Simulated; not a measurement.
# S2O8Ni2, a composed functional: a self-consistent calculation at fixed positions

Program: an electronic-structure code (development build), plane waves with its own PAW datasets. The cell is a known structure type with other elements put in, at an estimated volume. It was generated, and needn't be a real material.

## Input

Lengths are in Å, energies in eV and positions fractional. Keys for the starting density, mixing and convergence are left out.

```yaml
crystal:
  lattice:
    - [8.668885, 0.0, 0.0]
    - [0.0, 6.699138, 0.0]
    - [-0.529412, 0.0, 4.719793]
  atoms:
    - { symbol: S, position: [0.32, 0.25, 0.98] }
    - { symbol: S, position: [0.68, 0.75, 0.02] }
    - { symbol: O, position: [0.38, 0.25, 0.71] }
    - { symbol: O, position: [0.62, 0.75, 0.29] }
    - { symbol: Ni, position: [0.0, 0.0, 0.0] }
    - { symbol: Ni, position: [0.0, 0.5, 0.0] }
    - { symbol: O, position: [0.15, 0.25, 0.92] }
    - { symbol: O, position: [0.85, 0.75, 0.08] }
    - { symbol: O, position: [0.38, 0.07, 0.12] }
    - { symbol: O, position: [0.62, 0.57, 0.88] }
    - { symbol: O, position: [0.62, 0.93, 0.88] }
    - { symbol: O, position: [0.38, 0.43, 0.12] }
kpoints:
  mp_grid: { grid: [2, 3, 4], shift: [0.0, 0.0, 0.5] }
magnetization:
  spin_polarized: false
scf:
  occupations: { method: cold, width: 0.1879 }
  lower_state_search: "off"
hamiltonian:
  pseudopotentials: { kind: paw }
  xc: { exchange: r2scan, correlation: pbesol }
basis:
  ecutwfc: 500
```

## Result

- Free energy: -18057.0322 eV per cell, -1504.7527 eV per atom (its zero depends on the PAW datasets)
- Energy extrapolated to zero smearing: -18057.0412 eV per cell
- Valence electrons: 96
- k-points at the start of the run: 8
- Spin: not polarised

Electrons near each atom are the smooth valence density's integral over a sphere (radii in Å: S 1.32, O 0.95, Ni 1.38). The spheres may overlap, only waves up to 11 Å⁻¹ are summed, and the values aren't ionic charges.

| Atom | Electrons |
|---|---|
| S 1 | 10.73 |
| S 2 | 10.73 |
| O 3 | 5.91 |
| O 4 | 5.91 |
| Ni 5 | 16.84 |
| Ni 6 | 16.84 |
| O 7 | 5.98 |
| O 8 | 5.98 |
| O 9 | 5.90 |
| O 10 | 5.90 |
| O 11 | 5.90 |
| O 12 | 5.90 |

Long-wave Fourier components of the smooth valence density, as its integral over the cell times exp(-iG·r), in electrons:

| h k l | d, Å | Re | Im |
|---|---|---|---|
| 1 0 0 | 8.615 | 10.7 | 0.00 |
| 1 1 0 | 5.288 | -30.5 | 0.00 |
| 1 -1 0 | 5.288 | 30.5 | 0.00 |
| 0 0 1 | 4.720 | 61.3 | 0.00 |
| 1 0 -1 | 4.349 | 22.1 | 0.00 |
| 2 0 0 | 4.307 | 24.9 | 0.00 |
| 1 0 1 | 3.958 | 25.5 | 0.00 |
| 0 1 1 | 3.858 | 9.61 | 0.00 |
| 0 1 -1 | 3.858 | -9.61 | 0.00 |
| 1 1 -1 | 3.647 | -14.5 | 0.00 |
| 1 -1 -1 | 3.647 | 14.5 | 0.00 |
| 2 1 0 | 3.623 | 13.1 | 0.00 |
| 2 -1 0 | 3.623 | -13.1 | 0.00 |
| 1 1 1 | 3.407 | -14.3 | 0.00 |

This state isn't known to be the ground state.
